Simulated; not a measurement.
# Li2Au2Sn2, PBE: a self-consistent calculation at fixed positions

Program: an electronic-structure code (development build), plane waves with its own PAW datasets. The cell is disordered. It was generated, and needn't be a real material.

## Input

Lengths are in Å, energies in eV and positions fractional. Keys for the starting density, mixing and convergence are left out.

```yaml
crystal:
  lattice:
    - [5.360278, 0.309854, -3.2e-05]
    - [0.034459, 4.837017, 0.887005]
    - [0.640966, 0.197187, 4.943697]
  atoms:
    - { symbol: Li, position: [0.909928, 0.259638, 0.133968] }
    - { symbol: Li, position: [0.621626, 0.674094, 0.943758] }
    - { symbol: Au, position: [0.655799, 0.801289, 0.412406] }
    - { symbol: Au, position: [0.155687, 0.763987, 0.172448] }
    - { symbol: Sn, position: [0.110784, 0.288621, 0.596555] }
    - { symbol: Sn, position: [0.596051, 0.228462, 0.713059] }
kpoints:
  mp_grid: { grid: [4, 4, 4], shift: [0.0, 0.0, 0.5] }
magnetization:
  spin_polarized: false
scf:
  occupations: { method: fermi_dirac }
  lower_state_search: "off"
hamiltonian:
  pseudopotentials: { kind: paw }
  xc: pbe
basis:
  ecutwfc: 420
```

## Result

- Free energy: -38756.6376 eV per cell, -6459.4396 eV per atom (its zero depends on the PAW datasets)
- Energy extrapolated to zero smearing: -38756.5929 eV per cell
- Valence electrons: 72
- k-points at the start of the run: 32
- Spin: not polarised

Electrons near each atom are the smooth valence density's integral over a sphere (radii in Å: Li 1.40, Au 1.40, Sn 1.40). The spheres may overlap, only waves up to 11 Å⁻¹ are summed, and the values aren't ionic charges.

| Atom | Electrons |
|---|---|
| Li 1 | 2.85 |
| Li 2 | 2.92 |
| Au 3 | 17.82 |
| Au 4 | 17.77 |
| Sn 5 | 12.25 |
| Sn 6 | 12.34 |

Long-wave Fourier components of the smooth valence density, as its integral over the cell times exp(-iG·r), in electrons:

| h k l | d, Å | Re | Im |
|---|---|---|---|
| 1 0 0 | 5.320 | -0.36 | 2.13 |
| 0 0 1 | 4.833 | -13.8 | -5.94 |
| 0 1 0 | 4.796 | 3.98 | 8.55 |
| 0 1 1 | 3.836 | 29.3 | 1.83 |
| 1 0 1 | 3.812 | 0.07 | -17.6 |
| 1 1 0 | 3.628 | -4.09 | 2.08 |
| 1 -1 0 | 3.499 | -3.65 | 5.92 |
| 1 0 -1 | 3.381 | 10.6 | -0.99 |
| 1 1 1 | 3.313 | 19.0 | 0.92 |
| 0 1 -1 | 3.092 | -29.5 | 7.91 |
| 1 -1 -1 | 2.943 | -11.9 | -16.5 |
| 1 -1 1 | 2.737 | -9.26 | -10.9 |
| 2 0 0 | 2.660 | -3.14 | -33.3 |
| 1 1 -1 | 2.614 | 18.0 | 7.77 |

This state isn't known to be the ground state.
